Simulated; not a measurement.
# InNSc3, HSE06: a self-consistent calculation at fixed positions

Program: an electronic-structure code (development build), plane waves with its own PAW datasets. The cell is strained, with displaced atoms. It was generated, and needn't be a real material.

## Input

Lengths are in Å, energies in eV and positions fractional. Keys for the starting density, mixing and convergence are left out.

```yaml
crystal:
  lattice:
    - [4.434541, 0.034787, -0.046552]
    - [0.034787, 4.441975, 0.043496]
    - [-0.046552, 0.043496, 4.509161]
  atoms:
    - { symbol: In, position: [0.992059, 0.997947, 0.998113] }
    - { symbol: "N", position: [0.502172, 0.492803, 0.490484] }
    - { symbol: Sc, position: [0.50501, 0.498523, 0.991794] }
    - { symbol: Sc, position: [0.000953, 0.503788, 0.493545] }
    - { symbol: Sc, position: [0.497289, 0.998653, 0.506247] }
kpoints:
  mp_grid: { grid: [3, 3, 3], shift: [0, 0, 0] }
magnetization:
  spin_polarized: false
scf:
  occupations: { method: fermi_dirac, width: 0.0273 }
hamiltonian:
  pseudopotentials: { kind: paw }
  xc: hse06
basis:
  ecutwfc: 420
```

## Result

The hybrid ran on the mesh above. Its free energy and density were then corrected to a 4×4×4 mesh, by adding the change that a PBE run showed between the two meshes.

- Free energy: -12399.3656 eV per cell, -2479.8731 eV per atom (its zero depends on the PAW datasets)
- Valence electrons: 51
- k-points at the start of the run: 14
- Spin: not polarised

Electrons near each atom are the smooth valence density's integral over a sphere (radii in Å: In 1.40, N 1.02, Sc 1.40). The spheres may overlap, only waves up to 11 Å⁻¹ are summed, and the values aren't ionic charges.

| Atom | Electrons |
|---|---|
| In 1 | 11.67 |
| N 2 | 4.95 |
| Sc 3 | 9.61 |
| Sc 4 | 9.66 |
| Sc 5 | 9.65 |

Long-wave Fourier components of the smooth valence density, as its integral over the cell times exp(-iG·r), in electrons:

| h k l | d, Å | Re | Im |
|---|---|---|---|
| 0 0 1 | 4.508 | -2.50 | 0.29 |
| 0 1 0 | 4.441 | -2.50 | 0.13 |
| 1 0 0 | 4.433 | -2.48 | 0.63 |
| 0 1 1 | 3.195 | 5.07 | 0.50 |
| 1 0 -1 | 3.195 | 5.09 | 1.26 |
| 1 1 0 | 3.163 | 5.02 | 0.50 |
| 0 1 -1 | 3.133 | 4.98 | -0.50 |
| 1 0 1 | 3.128 | 4.96 | 0.15 |
| 1 -1 0 | 3.113 | 4.93 | -0.36 |
| 1 -1 -1 | 2.596 | 19.9 | 0.16 |
| 1 1 -1 | 2.590 | 19.8 | -0.02 |
| 1 1 1 | 2.588 | 19.9 | 0.35 |
| 1 -1 1 | 2.528 | 19.4 | 0.52 |
| 0 0 2 | 2.254 | 22.2 | 0.94 |

This state isn't known to be the ground state.
